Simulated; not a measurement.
# Ca2Cl2F2, BLYP: a self-consistent calculation at fixed positions

Program: an electronic-structure code (development build), plane waves with its own PAW datasets. The cell is strained, with displaced atoms. It was generated, and needn't be a real material.

## Input

Lengths are in Å, energies in eV and positions fractional. Keys for the starting density, mixing and convergence are left out.

```yaml
crystal:
  lattice:
    - [3.866174, 0.004984, -0.003271]
    - [0.004984, 3.899183, 0.030567]
    - [-0.005727, 0.053521, 6.74568]
  atoms:
    - { symbol: Ca, position: [0.243651, 0.240675, 0.189985] }
    - { symbol: Ca, position: [0.745211, 0.745178, 0.793912] }
    - { symbol: Cl, position: [0.232473, 0.245718, 0.645028] }
    - { symbol: Cl, position: [0.739983, 0.780277, 0.351949] }
    - { symbol: F, position: [0.747943, 0.257453, 0.997205] }
    - { symbol: F, position: [0.259714, 0.763117, 0.003742] }
kpoints:
  mp_grid: { grid: [5, 5, 3], shift: [0.5, 0.0, 0.5] }
magnetization:
  spin_polarized: false
scf:
  occupations: { method: fermi_dirac, width: 0.0115 }
  lower_state_search: "off"
hamiltonian:
  pseudopotentials: { kind: paw }
  xc: blyp
basis:
  ecutwfc: 420
```

## Result

- Free energy: -7449.8945 eV per cell, -1241.6491 eV per atom (its zero depends on the PAW datasets)
- Energy extrapolated to zero smearing: -7449.8945 eV per cell
- Valence electrons: 48
- k-points at the start of the run: 38
- Spin: not polarised

Electrons near each atom are the smooth valence density's integral over a sphere (radii in Å: Ca 1.40, Cl 1.28, F 0.96). The spheres may overlap, only waves up to 11 Å⁻¹ are summed, and the values aren't ionic charges.

| Atom | Electrons |
|---|---|
| Ca 1 | 8.47 |
| Ca 2 | 8.42 |
| Cl 3 | 6.29 |
| Cl 4 | 6.29 |
| F 5 | 6.75 |
| F 6 | 6.75 |

Long-wave Fourier components of the smooth valence density, as its integral over the cell times exp(-iG·r), in electrons:

| h k l | d, Å | Re | Im |
|---|---|---|---|
| 0 0 1 | 6.745 | 11.5 | 0.15 |
| 0 1 0 | 3.899 | 1.45 | -0.09 |
| 1 0 0 | 3.866 | -0.17 | 0.03 |
| 0 1 1 | 3.399 | -5.06 | -1.59 |
| 0 0 2 | 3.373 | -0.20 | -1.10 |
| 1 0 -1 | 3.357 | 4.73 | -0.71 |
| 0 1 -1 | 3.353 | 4.55 | 0.58 |
| 1 0 1 | 3.352 | -5.77 | -0.35 |
| 1 1 0 | 2.749 | -6.08 | -1.79 |
| 1 -1 0 | 2.742 | 5.98 | 0.51 |
| 0 1 2 | 2.571 | -10.9 | -0.56 |
| 1 1 1 | 2.554 | 10.5 | -1.30 |
| 1 -1 -1 | 2.551 | -10.4 | -1.21 |
| 1 0 -2 | 2.544 | 11.0 | -0.02 |

This state isn't known to be the ground state.
